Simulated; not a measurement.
# Eu4Zn4Ge6, PBE: a self-consistent calculation at fixed positions

Program: an electronic-structure code (development build), plane waves with its own PAW datasets. The cell is disordered. It was generated, and needn't be a real material.

## Input

Lengths are in Å, energies in eV and positions fractional. Keys for the starting density, mixing and convergence are left out.

```yaml
crystal:
  lattice:
    - [7.181371, -1.160771, 0.299164]
    - [-1.035449, 7.023157, -0.619647]
    - [0.096496, -1.334817, 6.380594]
  atoms:
    - { symbol: Eu, position: [0.542434, 0.319995, 0.816299] }
    - { symbol: Eu, position: [0.848884, 0.012927, 0.7295] }
    - { symbol: Eu, position: [0.418326, 0.029293, 0.197178] }
    - { symbol: Eu, position: [0.615103, 0.543175, 0.393961] }
    - { symbol: Zn, position: [0.937906, 0.920231, 0.168298] }
    - { symbol: Zn, position: [0.177557, 0.841149, 0.813234] }
    - { symbol: Zn, position: [0.94361, 0.434334, 0.142422] }
    - { symbol: Zn, position: [0.167705, 0.216481, 0.042002] }
    - { symbol: Ge, position: [0.451525, 0.884302, 0.56458] }
    - { symbol: Ge, position: [0.162065, 0.452157, 0.822933] }
    - { symbol: Ge, position: [0.083369, 0.786944, 0.415894] }
    - { symbol: Ge, position: [0.915809, 0.535922, 0.657295] }
    - { symbol: Ge, position: [0.805923, 0.199752, 0.39044] }
    - { symbol: Ge, position: [0.297799, 0.595098, 0.190476] }
kpoints:
  mp_grid: { grid: [3, 3, 3], shift: [0.5, 0.5, 0.5] }
magnetization:
  spin_polarized: false
scf:
  occupations: { method: fermi_dirac }
  lower_state_search: "off"
hamiltonian:
  pseudopotentials: { kind: paw }
  xc: pbe
basis:
  ecutwfc: 420
```

## Result

- Free energy: -74086.0201 eV per cell, -5291.8586 eV per atom (its zero depends on the PAW datasets)
- Energy extrapolated to zero smearing: -74084.3762 eV per cell
- Valence electrons: 200
- k-points at the start of the run: 14
- Spin: not polarised

Electrons near each atom are the smooth valence density's integral over a sphere (radii in Å: Eu 1.40, Zn 1.40, Ge 1.40). The spheres may overlap, only waves up to 11 Å⁻¹ are summed, and the values aren't ionic charges.

| Atom | Electrons |
|---|---|
| Eu 1 | 14.80 |
| Eu 2 | 14.81 |
| Eu 3 | 14.83 |
| Eu 4 | 14.84 |
| Zn 5 | 11.25 |
| Zn 6 | 11.46 |
| Zn 7 | 11.51 |
| Zn 8 | 11.54 |
| Ge 9 | 13.04 |
| Ge 10 | 13.08 |
| Ge 11 | 13.14 |
| Ge 12 | 13.13 |
| Ge 13 | 13.06 |
| Ge 14 | 13.20 |

Long-wave Fourier components of the smooth valence density, as its integral over the cell times exp(-iG·r), in electrons:

| h k l | d, Å | Re | Im |
|---|---|---|---|
| 1 0 0 | 6.936 | 18.4 | -7.87 |
| 0 1 0 | 6.524 | -2.18 | 1.13 |
| 0 0 1 | 6.241 | -4.88 | -5.16 |
| 1 -1 0 | 5.647 | -24.2 | -7.16 |
| 0 1 -1 | 5.301 | -7.97 | -21.2 |
| 1 -1 1 | 4.796 | 17.3 | 7.13 |
| 1 0 -1 | 4.641 | 12.4 | -33.8 |
| 1 0 1 | 4.638 | 6.45 | -23.8 |
| 1 1 0 | 4.181 | 15.2 | 6.68 |
| 0 1 1 | 3.992 | 1.46 | -25.3 |
| 1 1 -1 | 3.800 | 0.04 | 17.0 |
| 1 -1 -1 | 3.764 | 13.1 | 8.25 |
| 2 -1 0 | 3.518 | 2.95 | 19.0 |
| 2 0 0 | 3.468 | 13.4 | 10.0 |

This state isn't known to be the ground state.
